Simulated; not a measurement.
# Ti5Se8Hg, r2SCAN: a self-consistent calculation at fixed positions

Program: an electronic-structure code (development build), plane waves with its own PAW datasets. The cell is a known structure type with other elements put in, at an estimated volume. It was generated, and needn't be a real material.

## Input

Lengths are in Å, energies in eV and positions fractional. Keys for the starting density, mixing and convergence are left out.

```yaml
crystal:
  lattice:
    - [0.0, 3.57564, 0.0]
    - [9.366173, -1.78782, 0.0]
    - [2.218286, 0.0, -8.811856]
  atoms:
    - { symbol: Ti, position: [0.154, 0.308, 0.5061] }
    - { symbol: Ti, position: [0.846, 0.692, 0.4939] }
    - { symbol: Ti, position: [0.7919, 0.5838, 0.849] }
    - { symbol: Ti, position: [0.2081, 0.4162, 0.151] }
    - { symbol: Se, position: [0.6606, 0.3212, 0.9993] }
    - { symbol: Se, position: [0.3394, 0.6788, 0.0007] }
    - { symbol: Se, position: [0.9268, 0.8536, 0.6767] }
    - { symbol: Se, position: [0.0732, 0.1464, 0.3233] }
    - { symbol: Ti, position: [0.5, 0.0, 0.5] }
    - { symbol: Se, position: [0.2584, 0.5168, 0.6618] }
    - { symbol: Se, position: [0.7416, 0.4832, 0.3382] }
    - { symbol: Se, position: [0.586, 0.172, 0.6838] }
    - { symbol: Se, position: [0.414, 0.828, 0.3162] }
    - { symbol: Hg, position: [0.0, 0.0, 0.0] }
kpoints:
  mp_grid: { grid: [5, 2, 2], shift: [0.0, 0.5, 0.5] }
magnetization:
  spin_polarized: false
scf:
  occupations: { method: fermi_dirac }
  lower_state_search: "off"
hamiltonian:
  pseudopotentials: { kind: paw }
  xc: r2scan
basis:
  ecutwfc: 500
```

## Result

- Free energy: -70192.0711 eV per cell, -5013.7194 eV per atom (its zero depends on the PAW datasets)
- Energy extrapolated to zero smearing: -70191.9121 eV per cell
- Valence electrons: 208
- k-points at the start of the run: 10
- Spin: not polarised

Electrons near each atom are the smooth valence density's integral over a sphere (radii in Å: Ti 1.40, Se 1.40, Hg 1.40). The spheres may overlap, only waves up to 11 Å⁻¹ are summed, and the values aren't ionic charges.

| Atom | Electrons |
|---|---|
| Ti 1 | 10.94 |
| Ti 2 | 10.94 |
| Ti 3 | 10.93 |
| Ti 4 | 10.93 |
| Se 5 | 15.14 |
| Se 6 | 15.14 |
| Se 7 | 15.23 |
| Se 8 | 15.23 |
| Ti 9 | 10.96 |
| Se 10 | 15.24 |
| Se 11 | 15.24 |
| Se 12 | 15.12 |
| Se 13 | 15.12 |
| Hg 14 | 18.47 |

Long-wave Fourier components of the smooth valence density, as its integral over the cell times exp(-iG·r), in electrons:

| h k l | d, Å | Re | Im |
|---|---|---|---|
| 0 1 0 | 9.083 | -7.82 | 0.00 |
| 0 0 1 | 8.812 | -12.9 | 0.00 |
| 0 1 1 | 7.274 | -14.3 | 0.00 |
| 0 1 -1 | 5.670 | 0.97 | 0.00 |
| 0 2 0 | 4.541 | 8.08 | 0.00 |
| 0 2 1 | 4.510 | 19.4 | 0.00 |
| 0 1 2 | 4.409 | -1.94 | 0.00 |
| 0 0 2 | 4.406 | 18.4 | 0.00 |
| 0 2 -1 | 3.687 | -8.97 | 0.00 |
| 0 2 2 | 3.637 | 8.34 | 0.00 |
| 0 1 -2 | 3.631 | 12.0 | 0.00 |
| 1 0 0 | 3.508 | 6.29 | 0.00 |
| 1 -1 0 | 3.508 | 6.29 | 0.00 |
| 1 0 1 | 3.314 | -10.2 | 0.00 |

This state isn't known to be the ground state.
